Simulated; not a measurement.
# Tl2Si2Nb2, PBEsol: a self-consistent calculation at fixed positions

Program: an electronic-structure code (development build), plane waves with its own PAW datasets. The cell is disordered. It was generated, and needn't be a real material.

## Input

Lengths are in Å, energies in eV and positions fractional. Keys for the starting density, mixing and convergence are left out.

```yaml
crystal:
  lattice:
    - [5.012785, -0.161769, -1.181876]
    - [-0.518901, 4.584543, -0.258127]
    - [0.761979, -0.098726, 4.990099]
  atoms:
    - { symbol: Tl, position: [0.45036, 0.055703, 0.76985] }
    - { symbol: Tl, position: [0.201842, 0.519628, 0.570844] }
    - { symbol: Si, position: [0.856971, 0.834769, 0.681007] }
    - { symbol: Si, position: [0.877929, 0.81674, 0.215365] }
    - { symbol: Nb, position: [0.073576, 0.312795, 0.03836] }
    - { symbol: Nb, position: [0.60979, 0.31037, 0.311029] }
kpoints:
  mp_grid: { grid: [4, 4, 4], shift: [0.5, 0.0, 0.5] }
magnetization:
  spin_polarized: false
scf:
  occupations: { method: fermi_dirac }
  lower_state_search: "off"
hamiltonian:
  pseudopotentials: { kind: paw }
  xc: pbesol
basis:
  ecutwfc: 420
```

## Result

- Free energy: -32821.0681 eV per cell, -5470.1780 eV per atom (its zero depends on the PAW datasets)
- Energy extrapolated to zero smearing: -32820.9989 eV per cell
- Valence electrons: 60
- k-points at the start of the run: 32
- Spin: not polarised

Electrons near each atom are the smooth valence density's integral over a sphere (radii in Å: Tl 1.40, Si 1.40, Nb 1.40). The spheres may overlap, only waves up to 11 Å⁻¹ are summed, and the values aren't ionic charges.

| Atom | Electrons |
|---|---|
| Tl 1 | 11.66 |
| Tl 2 | 11.73 |
| Si 3 | 3.51 |
| Si 4 | 3.48 |
| Nb 5 | 11.44 |
| Nb 6 | 11.32 |

Long-wave Fourier components of the smooth valence density, as its integral over the cell times exp(-iG·r), in electrons:

| h k l | d, Å | Re | Im |
|---|---|---|---|
| 1 0 0 | 5.089 | -1.92 | -7.13 |
| 0 0 1 | 5.006 | -2.31 | 2.38 |
| 0 1 0 | 4.559 | -5.62 | -15.8 |
| 1 0 -1 | 3.745 | -3.85 | 4.06 |
| 1 -1 0 | 3.651 | -8.59 | 1.99 |
| 0 1 -1 | 3.558 | 12.3 | -13.7 |
| 1 0 1 | 3.415 | 15.0 | -1.75 |
| 0 1 1 | 3.210 | 0.01 | 1.61 |
| 1 1 0 | 3.187 | -8.59 | 8.47 |
| 1 -1 1 | 2.973 | -0.22 | -2.12 |
| 1 -1 -1 | 2.927 | 5.77 | 7.29 |
| 1 1 -1 | 2.862 | -5.26 | -0.22 |
| 2 0 0 | 2.545 | 4.15 | -8.43 |
| 1 1 1 | 2.543 | -6.56 | -19.1 |

This state isn't known to be the ground state.
